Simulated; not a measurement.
# Cl6HfBr4, a composed functional: a self-consistent calculation at fixed positions

Program: an electronic-structure code (development build), plane waves with its own PAW datasets. The cell is a slab in vacuum. It was generated, and needn't be a real material.

## Input

Lengths are in Å, energies in eV and positions fractional. Keys for the starting density, mixing and convergence are left out.

```yaml
crystal:
  lattice:
    - [6.609249, 0.0, 0.0]
    - [0.609563, 6.635958, 0.0]
    - [0.0, 0.0, 15.901659]
  atoms:
    - { symbol: Cl, position: [0.309503, 0.859261, 0.326524] }
    - { symbol: Cl, position: [0.004481, 0.506102, 0.229257] }
    - { symbol: Hf, position: [0.157577, 0.177547, 0.278275] }
    - { symbol: Cl, position: [0.298217, 0.119698, 0.14665] }
    - { symbol: Cl, position: [0.02118, 0.249416, 0.416753] }
    - { symbol: Cl, position: [0.453858, 0.343745, 0.317786] }
    - { symbol: Cl, position: [0.867131, 0.0249, 0.24203] }
    - { symbol: Br, position: [0.740785, 0.688771, 0.407027] }
    - { symbol: Br, position: [0.582846, 0.681429, 0.149212] }
    - { symbol: Br, position: [0.300261, 0.70567, 0.033983] }
    - { symbol: Br, position: [0.760491, 0.369146, 0.075252] }
kpoints:
  mp_grid: { grid: [3, 3, 1], shift: [0.5, 0.5, 0.0] }
magnetization:
  spin_polarized: false
scf:
  occupations: { method: fermi_dirac }
  lower_state_search: "off"
hamiltonian:
  pseudopotentials: { kind: paw }
  xc: { exchange: { pbe: 0.83, b88: 0.17 }, correlation: lyp }
basis:
  ecutwfc: 420
```

## Result

- Free energy: -33350.2096 eV per cell, -3031.8372 eV per atom (its zero depends on the PAW datasets)
- Energy extrapolated to zero smearing: -33349.9568 eV per cell
- Valence electrons: 96
- k-points at the start of the run: 5
- Spin: not polarised

Electrons near each atom are the smooth valence density's integral over a sphere (radii in Å: Cl 1.28, Hf 1.40, Br 1.40). The spheres may overlap, only waves up to 11 Å⁻¹ are summed, and the values aren't ionic charges.

| Atom | Electrons |
|---|---|
| Cl 1 | 6.16 |
| Cl 2 | 6.16 |
| Hf 3 | 24.22 |
| Cl 4 | 6.26 |
| Cl 5 | 6.14 |
| Cl 6 | 6.17 |
| Cl 7 | 6.23 |
| Br 8 | 5.68 |
| Br 9 | 5.71 |
| Br 10 | 5.80 |
| Br 11 | 5.80 |

Long-wave Fourier components of the smooth valence density, as its integral over the cell times exp(-iG·r), in electrons:

| h k l | d, Å | Re | Im |
|---|---|---|---|
| 0 0 1 | 15.902 | -0.18 | -73.4 |
| 0 0 2 | 7.951 | -31.6 | 7.85 |
| 0 1 0 | 6.636 | 5.09 | -20.6 |
| 1 0 0 | 6.582 | 12.4 | -20.4 |
| 0 1 1 | 6.124 | -26.1 | -2.25 |
| 0 1 -1 | 6.124 | 17.0 | 15.1 |
| 1 0 1 | 6.081 | -27.4 | -11.8 |
| 1 0 -1 | 6.081 | 11.4 | 13.3 |
| 0 0 3 | 5.301 | 15.0 | 9.56 |
| 0 1 2 | 5.095 | -6.76 | 25.2 |
| 0 1 -2 | 5.095 | -20.5 | 16.3 |
| 1 0 2 | 5.070 | -5.26 | 25.2 |
| 1 0 -2 | 5.070 | -20.0 | 10.9 |
| 1 1 0 | 4.903 | -9.98 | -32.9 |

This state isn't known to be the ground state.
